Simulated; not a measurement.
# Cl2H2Ca2, a composed functional: a self-consistent calculation at fixed positions

Program: an electronic-structure code (development build), plane waves with its own PAW datasets. The cell is strained, with displaced atoms. It was generated, and needn't be a real material.

## Input

Lengths are in Å, energies in eV and positions fractional. Keys for the starting density, mixing and convergence are left out.

```yaml
crystal:
  lattice:
    - [3.805125, -0.054699, -0.064303]
    - [-0.054699, 3.815036, -0.054899]
    - [-0.114371, -0.097645, 6.770642]
  atoms:
    - { symbol: Cl, position: [0.213015, 0.200538, 0.638298] }
    - { symbol: Cl, position: [0.780066, 0.762386, 0.359084] }
    - { symbol: H, position: [0.796807, 0.227032, 0.018954] }
    - { symbol: H, position: [0.315444, 0.77336, 0.996058] }
    - { symbol: Ca, position: [0.31855, 0.238494, 0.164945] }
    - { symbol: Ca, position: [0.734614, 0.710244, 0.805743] }
kpoints:
  mp_grid: { grid: [3, 3, 2], shift: [0, 0, 0] }
magnetization:
  spin_polarized: false
scf:
  occupations: { method: fermi_dirac }
hamiltonian:
  pseudopotentials: { kind: paw }
  xc: { preset: r2scan0, exx: 0.382 }
basis:
  ecutwfc: 500
```

## Result

The hybrid ran on the mesh above. Its free energy and density were then corrected to a 5×5×3 mesh, by adding the change that an r2SCAN run showed between the two meshes.

- Free energy: -5851.3043 eV per cell, -975.2174 eV per atom (its zero depends on the PAW datasets)
- Valence electrons: 36
- k-points at the start of the run: 10
- Spin: not polarised

Electrons near each atom are the smooth valence density's integral over a sphere (radii in Å: Cl 1.28, H 0.66, Ca 1.40). The spheres may overlap, only waves up to 11 Å⁻¹ are summed, and the values aren't ionic charges.

| Atom | Electrons |
|---|---|
| Cl 1 | 6.29 |
| Cl 2 | 6.29 |
| H 3 | 0.71 |
| H 4 | 0.72 |
| Ca 5 | 8.43 |
| Ca 6 | 8.37 |

Long-wave Fourier components of the smooth valence density, as its integral over the cell times exp(-iG·r), in electrons:

| h k l | d, Å | Re | Im |
|---|---|---|---|
| 0 0 1 | 6.766 | 1.40 | 0.48 |
| 0 1 0 | 3.813 | 0.89 | 0.03 |
| 1 0 0 | 3.802 | -1.59 | 0.66 |
| 0 0 2 | 3.383 | -7.36 | -1.60 |
| 1 0 -1 | 3.365 | 1.40 | -2.45 |
| 0 1 -1 | 3.364 | 3.66 | -0.06 |
| 0 1 1 | 3.280 | -5.68 | -2.20 |
| 1 0 1 | 3.267 | -6.71 | 1.03 |
| 1 -1 0 | 2.733 | 14.2 | -3.30 |
| 1 1 0 | 2.654 | -13.3 | -1.20 |
| 1 0 -2 | 2.572 | 13.1 | -2.94 |
| 0 1 -2 | 2.568 | 13.5 | 0.37 |
| 1 -1 -1 | 2.537 | 0.38 | -1.48 |
| 1 -1 1 | 2.531 | -2.28 | 0.27 |

This state isn't known to be the ground state.
